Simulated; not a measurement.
# C5OPH11, a composed functional: a self-consistent calculation at fixed positions

Program: an electronic-structure code (development build), plane waves with its own PAW datasets. The system is an isolated atom, molecule or cluster in a periodic box.

## Input

Lengths are in Å, energies in eV and positions fractional. Keys for the starting density, mixing and convergence are left out.

```yaml
crystal:
  lattice:
    - [11.354162, 0.0, 0.0]
    - [0.0, 11.308525, 0.0]
    - [0.0, 0.0, 12.749715]
  atoms:
    - { symbol: C, position: [0.517614076, 0.540403225, 0.628834662] }
    - { symbol: O, position: [0.598205992, 0.584535528, 0.550937288] }
    - { symbol: C, position: [0.534090575, 0.612241869, 0.461744865] }
    - { symbol: C, position: [0.492432208, 0.503504759, 0.400410639] }
    - { symbol: C, position: [0.60469118, 0.430751329, 0.371921099] }
    - { symbol: P, position: [0.472083941, 0.390728426, 0.589926451] }
    - { symbol: C, position: [0.410236276, 0.430983452, 0.46541044] }
    - { symbol: H, position: [0.446587542, 0.597549505, 0.637679474] }
    - { symbol: H, position: [0.563447932, 0.536365552, 0.703403099] }
    - { symbol: H, position: [0.457169177, 0.66560397, 0.481421859] }
    - { symbol: H, position: [0.583839069, 0.663651676, 0.408897839] }
    - { symbol: H, position: [0.45245036, 0.529678299, 0.330342561] }
    - { symbol: H, position: [0.66694804, 0.43302716, 0.432814342] }
    - { symbol: H, position: [0.573589439, 0.33439603, 0.356144737] }
    - { symbol: H, position: [0.639384966, 0.466234016, 0.296596901] }
    - { symbol: H, position: [0.579328205, 0.351843842, 0.556075615] }
    - { symbol: H, position: [0.33305196, 0.477139389, 0.472820633] }
    - { symbol: H, position: [0.390701326, 0.347663167, 0.423232552] }
kpoints:
  mp_grid: { grid: [1, 1, 1], shift: [0.0, 0.0, 0.0] }
magnetization:
  spin_polarized: false
scf:
  occupations: { method: gaussian, width: 0.0748 }
  lower_state_search: "off"
hamiltonian:
  pseudopotentials: { kind: paw }
  xc: { exchange: { rpw86: 0.44, slater: 0.56 }, correlation: pbe }
basis:
  ecutwfc: 420
```

## Result

- Free energy: -2690.2343 eV per cell, -149.4575 eV per atom (its zero depends on the PAW datasets)
- Energy extrapolated to zero smearing: -2690.2343 eV per cell
- Valence electrons: 42
- k-points at the start of the run: 1
- Spin: not polarised

Electrons near each atom are the smooth valence density's integral over a sphere (radii in Å: C 1.06, O 0.95, P 1.39, H 0.66). The spheres may overlap, only waves up to 11 Å⁻¹ are summed, and the values aren't ionic charges.

| Atom | Electrons |
|---|---|
| C 1 | 4.71 |
| O 2 | 5.96 |
| C 3 | 4.94 |
| C 4 | 4.75 |
| C 5 | 4.54 |
| P 6 | 5.41 |
| C 7 | 4.71 |
| H 8 | 0.93 |
| H 9 | 0.87 |
| H 10 | 0.88 |
| H 11 | 0.92 |
| H 12 | 0.93 |
| H 13 | 0.91 |
| H 14 | 0.78 |
| H 15 | 0.84 |
| H 16 | 0.78 |
| H 17 | 0.95 |
| H 18 | 0.84 |

Long-wave Fourier components of the smooth valence density, as its integral over the cell times exp(-iG·r), in electrons:

| h k l | d, Å | Re | Im |
|---|---|---|---|
| 0 0 1 | 12.750 | -33.3 | -1.73 |
| 1 0 0 | 11.354 | -35.6 | 5.02 |
| 0 1 0 | 11.309 | -34.2 | -0.29 |
| 1 0 1 | 8.479 | 29.3 | -2.66 |
| 1 0 -1 | 8.479 | 27.1 | -4.10 |
| 0 1 1 | 8.460 | 25.0 | 1.14 |
| 0 1 -1 | 8.460 | 28.8 | -1.92 |
| 1 1 0 | 8.012 | 26.7 | -4.48 |
| 1 -1 0 | 8.012 | 31.1 | -3.78 |
| 1 1 1 | 6.784 | -19.8 | 1.51 |
| 1 1 -1 | 6.784 | -20.8 | 5.48 |
| 1 -1 1 | 6.784 | -27.1 | 2.59 |
| 1 -1 -1 | 6.784 | -23.1 | 1.23 |
| 0 0 2 | 6.375 | 14.9 | 2.36 |

This state isn't known to be the ground state.
